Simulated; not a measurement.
# SiH4, a composed functional: a self-consistent calculation at fixed positions

Program: an electronic-structure code (development build), plane waves with its own PAW datasets. The system is an isolated atom, molecule or cluster in a periodic box.

## Input

Lengths are in Å, energies in eV and positions fractional. Keys for the starting density, mixing and convergence are left out.

```yaml
crystal:
  lattice:
    - [12.121467, 0.0, 0.0]
    - [0.0, 11.838207, 0.0]
    - [0.0, 0.0, 11.981863]
  atoms:
    - { symbol: Si, position: [0.509074393, 0.460792272, 0.484645068] }
    - { symbol: H, position: [0.407045184, 0.416784794, 0.451310942] }
    - { symbol: H, position: [0.539794801, 0.423293389, 0.588212227] }
    - { symbol: H, position: [0.592954816, 0.427808205, 0.411787773] }
    - { symbol: H, position: [0.493621552, 0.583215206, 0.491966836] }
kpoints:
  mp_grid: { grid: [1, 1, 1], shift: [0.0, 0.0, 0.0] }
magnetization:
  spin_polarized: false
scf:
  occupations: { method: fermi_dirac }
  lower_state_search: "off"
hamiltonian:
  pseudopotentials: { kind: paw }
  xc:
    exchange: { pbe: { weight: 1.0, kappa: 1.113, mu: 0.265 } }
    correlation: lyp
basis:
  ecutwfc: 420
```

## Result

- Free energy: -710.7131 eV per cell, -142.1426 eV per atom (its zero depends on the PAW datasets)
- Energy extrapolated to zero smearing: -710.7131 eV per cell
- Valence electrons: 8
- k-points at the start of the run: 1
- Spin: not polarised

Electrons near each atom are the smooth valence density's integral over a sphere (radii in Å: Si 1.40, H 0.66). The spheres may overlap, only waves up to 11 Å⁻¹ are summed, and the values aren't ionic charges.

| Atom | Electrons |
|---|---|
| Si 1 | 4.33 |
| H 2 | 0.79 |
| H 3 | 0.81 |
| H 4 | 0.79 |
| H 5 | 0.75 |

Long-wave Fourier components of the smooth valence density, as its integral over the cell times exp(-iG·r), in electrons:

| h k l | d, Å | Re | Im |
|---|---|---|---|
| 1 0 0 | 12.121 | -7.23 | 0.41 |
| 0 0 1 | 11.982 | -7.23 | -0.70 |
| 0 1 0 | 11.838 | -6.99 | -1.77 |
| 1 0 1 | 8.521 | 6.55 | 0.24 |
| 1 0 -1 | 8.521 | 6.54 | -0.82 |
| 1 1 0 | 8.469 | 6.47 | 1.13 |
| 1 -1 0 | 8.469 | 6.18 | -1.89 |
| 0 1 1 | 8.421 | 6.13 | 2.13 |
| 0 1 -1 | 8.421 | 6.51 | 0.91 |
| 1 1 1 | 6.916 | -5.72 | -1.47 |
| 1 1 -1 | 6.916 | -5.94 | -0.56 |
| 1 -1 1 | 6.916 | -5.77 | 1.08 |
| 1 -1 -1 | 6.916 | -5.49 | 2.05 |
| 2 0 0 | 6.061 | 5.30 | -0.70 |

This state isn't known to be the ground state.
